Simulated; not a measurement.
# SLa2, HSE06 with spin-orbit coupling: a self-consistent calculation at fixed positions

Program: an electronic-structure code (development build), plane waves with its own PAW datasets. The cell is a known structure type with other elements put in, at an estimated volume. It was generated, and needn't be a real material.

## Input

Lengths are in Å, energies in eV and positions fractional. Keys for the starting density, mixing and convergence are left out.

```yaml
crystal:
  lattice:
    - [0.0, 3.557371, 3.557371]
    - [3.557371, 0.0, 3.557371]
    - [3.557371, 3.557371, 0.0]
  atoms:
    - { symbol: S, position: [0.0, 0.0, 0.0] }
    - { symbol: La, position: [0.25, 0.25, 0.25] }
    - { symbol: La, position: [0.75, 0.75, 0.75] }
kpoints:
  mp_grid: { grid: [3, 3, 3], shift: [0, 0, 0] }
magnetization:
  noncollinear: true
  spin_orbit: true
scf:
  occupations: { method: gaussian, width: 0.1342 }
hamiltonian:
  pseudopotentials: { kind: paw_fr }
  xc: hse06
basis:
  ecutwfc: 420
```

## Result

The hybrid ran on the mesh above. Its free energy and density were then corrected to a 5×5×5 mesh, by adding the change that a PBE run showed between the two meshes.

- Free energy: -13411.8948 eV per cell, -4470.6316 eV per atom (its zero depends on the PAW datasets)
- Valence electrons: 28
- k-points at the start of the run: 4
- Spin: spinor wavefunctions, with every site's spin moment under 0.01 μB

Electrons near each atom are the smooth valence density's integral over a sphere (radii in Å: S 1.32, La 1.40). The spheres may overlap, only waves up to 11 Å⁻¹ are summed, and the values aren't ionic charges.

| Atom | Electrons |
|---|---|
| S 1 | 5.37 |
| La 2 | 8.24 |
| La 3 | 8.24 |

Long-wave Fourier components of the smooth valence density, as its integral over the cell times exp(-iG·r), in electrons:

| h k l | d, Å | Re | Im |
|---|---|---|---|
| 0 0 1 | 4.108 | 3.81 | 0.00 |
| 0 1 0 | 4.108 | 3.81 | 0.00 |
| 1 0 0 | 4.108 | 3.81 | 0.00 |
| 1 1 1 | 4.108 | 3.81 | 0.00 |
| 0 1 1 | 3.557 | -6.73 | 0.00 |
| 1 0 1 | 3.557 | -6.73 | 0.00 |
| 1 1 0 | 3.557 | -6.73 | 0.00 |
| 0 1 -1 | 2.515 | 7.39 | 0.00 |
| 1 0 -1 | 2.515 | 7.39 | 0.00 |
| 1 1 2 | 2.515 | 7.39 | 0.00 |
| 1 2 1 | 2.515 | 7.39 | 0.00 |
| 1 -1 0 | 2.515 | 7.39 | 0.00 |
| 2 1 1 | 2.515 | 7.39 | 0.00 |
| 0 1 2 | 2.145 | 0.98 | 0.00 |

This state isn't known to be the ground state.
